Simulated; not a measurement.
# La2Au2Ge2, PBE: a self-consistent calculation at fixed positions

Program: an electronic-structure code (development build), plane waves with its own PAW datasets. The cell is strained, with displaced atoms. It was generated, and needn't be a real material.

## Input

Lengths are in Å, energies in eV and positions fractional. Keys for the starting density, mixing and convergence are left out.

```yaml
crystal:
  lattice:
    - [4.297789, 0.037044, -0.01131]
    - [-2.116814, 3.845431, 0.058161]
    - [-0.020685, 0.110882, 8.123915]
  atoms:
    - { symbol: La, position: [0.006788, 0.969076, 0.001438] }
    - { symbol: La, position: [0.005476, 0.944814, 0.527532] }
    - { symbol: Au, position: [0.323885, 0.655164, 0.243794] }
    - { symbol: Au, position: [0.665442, 0.349076, 0.745182] }
    - { symbol: Ge, position: [0.342856, 0.691846, 0.768508] }
    - { symbol: Ge, position: [0.64263, 0.314294, 0.275572] }
kpoints:
  mp_grid: { grid: [5, 5, 3], shift: [0.5, 0.5, 0.5] }
magnetization:
  spin_polarized: false
scf:
  occupations: { method: fermi_dirac }
  lower_state_search: "off"
hamiltonian:
  pseudopotentials: { kind: paw }
  xc: pbe
basis:
  ecutwfc: 420
```

## Result

- Free energy: -47393.3240 eV per cell, -7898.8873 eV per atom (its zero depends on the PAW datasets)
- Energy extrapolated to zero smearing: -47393.2860 eV per cell
- Valence electrons: 88
- k-points at the start of the run: 38
- Spin: not polarised

Electrons near each atom are the smooth valence density's integral over a sphere (radii in Å: La 1.40, Au 1.40, Ge 1.40). The spheres may overlap, only waves up to 11 Å⁻¹ are summed, and the values aren't ionic charges.

| Atom | Electrons |
|---|---|
| La 1 | 8.23 |
| La 2 | 8.27 |
| Au 3 | 18.06 |
| Au 4 | 18.13 |
| Ge 5 | 13.31 |
| Ge 6 | 13.16 |

Long-wave Fourier components of the smooth valence density, as the integral over the cell of the density times exp(-iG·r), in electrons:

| h k l | d, Å | Re | Im |
|---|---|---|---|
| 0 0 1 | 8.122 | -0.29 | 1.59 |
| 0 0 2 | 4.061 | -38.6 | 1.95 |
| 0 1 0 | 3.862 | -13.4 | 3.51 |
| 1 0 0 | 3.783 | -15.0 | -1.50 |
| 1 -1 0 | 3.728 | -13.4 | -4.68 |
| 0 1 1 | 3.526 | 2.43 | 3.62 |
| 0 1 -1 | 3.452 | -1.46 | 1.96 |
| 1 0 1 | 3.440 | -5.71 | -2.45 |
| 1 0 -1 | 3.418 | 6.50 | -3.94 |
| 1 -1 -1 | 3.412 | -5.73 | 3.30 |
| 1 -1 1 | 3.366 | 6.16 | 4.54 |
| 0 1 2 | 2.838 | 27.4 | -0.98 |
| 1 0 2 | 2.780 | 26.7 | -2.79 |
| 1 -1 -2 | 2.771 | 24.8 | 1.99 |

This state isn't known to be the ground state.
